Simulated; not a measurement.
# Eu2N2F6, PBE +U: a self-consistent calculation at fixed positions

Program: an electronic-structure code (development build), plane waves with its own PAW datasets. The cell is a known structure type with other elements put in, at an estimated volume. It was generated, and needn't be a real material.

## Input

Lengths are in Å, energies in eV and positions fractional. Keys for the starting density, mixing and convergence are left out.

```yaml
crystal:
  lattice:
    - [5.70887502, 0.0, 0.0]
    - [-2.85443751, 4.94403391, 0.0]
    - [-2.85443751, 1.6480076, 6.31603018]
  atoms:
    - { symbol: Eu, position: [0.0, 0.0, 0.0] }
    - { symbol: Eu, position: [0.5, 0.5, 0.5] }
    - { symbol: "N", position: [0.25, 0.75, 0.75] }
    - { symbol: "N", position: [0.75, 0.25, 0.25] }
    - { symbol: F, position: [0.4999, 0.75, 0.75] }
    - { symbol: F, position: [0.25, 0.9999, 0.75] }
    - { symbol: F, position: [0.0001, 0.5001, 0.75] }
    - { symbol: F, position: [0.5001, 0.25, 0.25] }
    - { symbol: F, position: [0.75, 0.0001, 0.25] }
    - { symbol: F, position: [0.9999, 0.4999, 0.25] }
kpoints:
  mp_grid: { grid: [4, 4, 3], shift: [0.0, 0.0, 0.0] }
magnetization:
  spin_polarized: true
scf:
  occupations: { method: fermi_dirac }
hamiltonian:
  pseudopotentials: { kind: paw }
  xc: pbe
  hubbard:
    projectors: all-electron-ortho-atomic
    sites: [{ species: Eu, l: f, u: 3.22, j: 0.85 }]
basis:
  ecutwfc: 420
```

## Result

- Free energy: -23137.1962 eV per cell, -2313.7196 eV per atom (its zero depends on the PAW datasets)
- Energy extrapolated to zero smearing: -23137.1947 eV per cell
- Valence electrons: 86
- k-points at the start of the run: 17
- Spin: collinear
- Total spin moment of the cell: about 14.0 μB

Electrons near each atom are the smooth valence density's integral over a sphere (radii in Å: Eu 1.40, N 1.02, F 0.96). The spheres may overlap, only waves up to 11 Å⁻¹ are summed, and the values aren't ionic charges. The spin moments are the program's own, from other spheres that don't overlap.

| Atom | Electrons | Spin moment, μB |
|---|---|---|
| Eu 1 | 14.73 | 6.85 |
| Eu 2 | 14.73 | 6.85 |
| N 3 | 5.53 | -0.01 |
| N 4 | 5.53 | -0.01 |
| F 5 | 6.83 | -0.01 |
| F 6 | 6.83 | -0.01 |
| F 7 | 6.83 | -0.01 |
| F 8 | 6.83 | -0.01 |
| F 9 | 6.83 | -0.01 |
| F 10 | 6.83 | -0.01 |

Long-wave Fourier components of the smooth valence density, as its integral over the cell times exp(-iG·r), in electrons:

| h k l | d, Å | Re | Im |
|---|---|---|---|
| 0 1 1 | 4.383 | 4.39 | 0.00 |
| 1 -1 0 | 4.383 | 4.39 | 0.00 |
| 1 0 -1 | 4.383 | 4.39 | 0.00 |
| 0 1 -1 | 3.420 | 40.1 | 0.00 |
| 1 0 1 | 3.420 | 40.1 | 0.00 |
| 1 -1 -2 | 3.420 | 40.1 | 0.00 |
| 0 0 2 | 3.158 | -19.0 | 0.00 |
| 1 1 0 | 2.854 | 14.7 | 0.00 |
| 1 -2 -1 | 2.854 | 14.7 | 0.00 |
| 2 -1 -1 | 2.854 | 14.7 | 0.00 |
| 1 1 1 | 2.601 | 20.2 | 0.00 |
| 1 1 -1 | 2.601 | -20.2 | 0.00 |
| 1 -2 0 | 2.601 | 20.2 | 0.00 |
| 1 -2 -2 | 2.601 | -20.2 | 0.00 |

This state isn't known to be the ground state.
